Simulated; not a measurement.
# ThTi2O6, PBE: a self-consistent calculation at fixed positions

Program: an electronic-structure code (development build), plane waves with its own PAW datasets. The cell is strained, with displaced atoms. It was generated, and needn't be a real material.

## Input

Lengths are in Å, energies in eV and positions fractional. Keys for the starting density, mixing and convergence are left out.

```yaml
crystal:
  lattice:
    - [0.020391, 3.777163, -0.007809]
    - [4.902339, -1.862408, 0.030011]
    - [-1.541781, 1.893072, -6.214308]
  atoms:
    - { symbol: Th, position: [0.993444, 0.99207, 0.993692] }
    - { symbol: Ti, position: [0.825783, 0.270659, 0.614073] }
    - { symbol: Ti, position: [0.131105, 0.757673, 0.394482] }
    - { symbol: O, position: [0.953041, 0.671202, 0.673115] }
    - { symbol: O, position: [0.970607, 0.343254, 0.33366] }
    - { symbol: O, position: [0.692551, 0.197986, 0.888658] }
    - { symbol: O, position: [0.358978, 0.806602, 0.109521] }
    - { symbol: O, position: [0.280748, 0.179503, 0.59208] }
    - { symbol: O, position: [0.698552, 0.840895, 0.412725] }
kpoints:
  mp_grid: { grid: [5, 4, 3], shift: [0.0, 0.5, 0.5] }
magnetization:
  spin_polarized: false
scf:
  occupations: { method: fermi_dirac }
  lower_state_search: "off"
hamiltonian:
  pseudopotentials: { kind: paw }
  xc: pbe
basis:
  ecutwfc: 420
```

## Result

- Free energy: -21651.9389 eV per cell, -2405.7710 eV per atom (its zero depends on the PAW datasets)
- Energy extrapolated to zero smearing: -21651.9389 eV per cell
- Valence electrons: 72
- k-points at the start of the run: 30
- Spin: not polarised

Electrons near each atom are the smooth valence density's integral over a sphere (radii in Å: Th 1.40, Ti 1.40, O 0.95). The spheres may overlap, only waves up to 11 Å⁻¹ are summed, and the values aren't ionic charges.

| Atom | Electrons |
|---|---|
| Th 1 | 8.73 |
| Ti 2 | 12.09 |
| Ti 3 | 12.08 |
| O 4 | 5.80 |
| O 5 | 5.74 |
| O 6 | 5.79 |
| O 7 | 5.78 |
| O 8 | 5.75 |
| O 9 | 5.76 |

Long-wave Fourier components of the smooth valence density, as its integral over the cell times exp(-iG·r), in electrons:

| h k l | d, Å | Re | Im |
|---|---|---|---|
| 0 0 1 | 6.202 | -13.4 | 1.06 |
| 0 1 0 | 4.759 | 9.82 | 0.26 |
| 0 1 -1 | 4.329 | -6.43 | 1.00 |
| 1 0 0 | 3.471 | 16.2 | 4.40 |
| 1 -1 1 | 3.452 | 10.5 | 4.31 |
| 0 1 1 | 3.392 | 19.2 | -0.52 |
| 1 0 1 | 3.315 | -17.0 | -0.57 |
| 1 -1 0 | 3.285 | -14.7 | -1.89 |
| 0 0 2 | 3.101 | 7.62 | 0.30 |
| 0 1 -2 | 2.954 | 14.6 | -0.68 |
| 1 0 -1 | 2.807 | -0.33 | -1.27 |
| 1 -1 2 | 2.804 | 1.43 | -0.20 |
| 1 0 2 | 2.573 | -5.15 | 1.39 |
| 1 -1 -1 | 2.553 | -4.20 | 1.59 |

This state isn't known to be the ground state.
